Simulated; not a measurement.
# Cu2F4, PBE +U: a self-consistent calculation at fixed positions

Program: an electronic-structure code (development build), plane waves with its own PAW datasets. The cell matches entry 1533167 of the Crystallography Open Database, at 1.017 times its volume per atom.

## Input

Lengths are in Å, energies in eV and positions fractional. Keys for the starting density, mixing and convergence are left out.

```yaml
crystal:
  lattice:
    - [3.32745719, 0.0, 0.0]
    - [0.0, 4.59448532, 0.0]
    - [-2.78590323, 0.0, 4.61642703]
  atoms:
    - { symbol: Cu, position: [0.0, 0.0, 0.0], spin: 1.0 }
    - { symbol: Cu, position: [0.0, 0.5, 0.5], spin: -1.0 }
    - { symbol: F, position: [0.2558, 0.2968, 0.2951] }
    - { symbol: F, position: [0.7442, 0.7968, 0.2049] }
    - { symbol: F, position: [0.7442, 0.7032, 0.7049] }
    - { symbol: F, position: [0.2558, 0.2032, 0.7951] }
kpoints:
  mp_grid: { grid: [6, 4, 4], shift: [0.0, 0.0, 0.0] }
magnetization:
  spin_polarized: true
scf:
  occupations: { method: fermi_dirac }
hamiltonian:
  pseudopotentials: { kind: paw }
  xc: pbe
  hubbard:
    projectors: all-electron-ortho-atomic
    sites: [{ species: Cu, l: d, u_eff: 6.54 }]
basis:
  ecutwfc: 420
```

## Result

- Free energy: -16480.0493 eV per cell, -2746.6749 eV per atom (its zero depends on the PAW datasets)
- Energy extrapolated to zero smearing: -16480.0493 eV per cell
- Valence electrons: 66
- k-points at the start of the run: 52
- Spin: collinear
- Total spin moment of the cell: about 0.0 μB

Electrons near each atom are the smooth valence density's integral over a sphere (radii in Å: Cu 1.40, F 0.96). The spheres may overlap, only waves up to 11 Å⁻¹ are summed, and the values aren't ionic charges. The spin moments are the program's own, from other spheres that don't overlap.

| Atom | Electrons | Spin moment, μB |
|---|---|---|
| Cu 1 | 18.73 | 0.79 |
| Cu 2 | 18.73 | -0.79 |
| F 3 | 6.72 | 0.00 |
| F 4 | 6.72 | 0.00 |
| F 5 | 6.72 | 0.00 |
| F 6 | 6.72 | 0.00 |

Long-wave Fourier components of the smooth valence density, as its integral over the cell times exp(-iG·r), in electrons:

| h k l | d, Å | Re | Im |
|---|---|---|---|
| 0 1 1 | 3.256 | 31.4 | 0.00 |
| 0 1 -1 | 3.256 | 31.4 | 0.00 |
| 1 0 0 | 2.849 | 27.2 | 0.00 |
| 1 1 -1 | 2.683 | 21.5 | 0.00 |
| 1 -1 -1 | 2.683 | 21.5 | 0.00 |
| 1 0 -2 | 2.550 | 16.6 | 0.00 |
| 1 1 0 | 2.421 | -18.1 | 0.00 |
| 1 -1 0 | 2.421 | 18.1 | 0.00 |
| 0 0 2 | 2.308 | 9.71 | 0.00 |
| 0 2 0 | 2.297 | 9.91 | 0.00 |
| 1 1 -2 | 2.230 | 14.7 | 0.00 |
| 1 -1 -2 | 2.230 | -14.7 | 0.00 |
| 0 1 2 | 2.063 | 8.54 | 0.00 |
| 0 1 -2 | 2.063 | -8.54 | 0.00 |

This state isn't known to be the ground state.
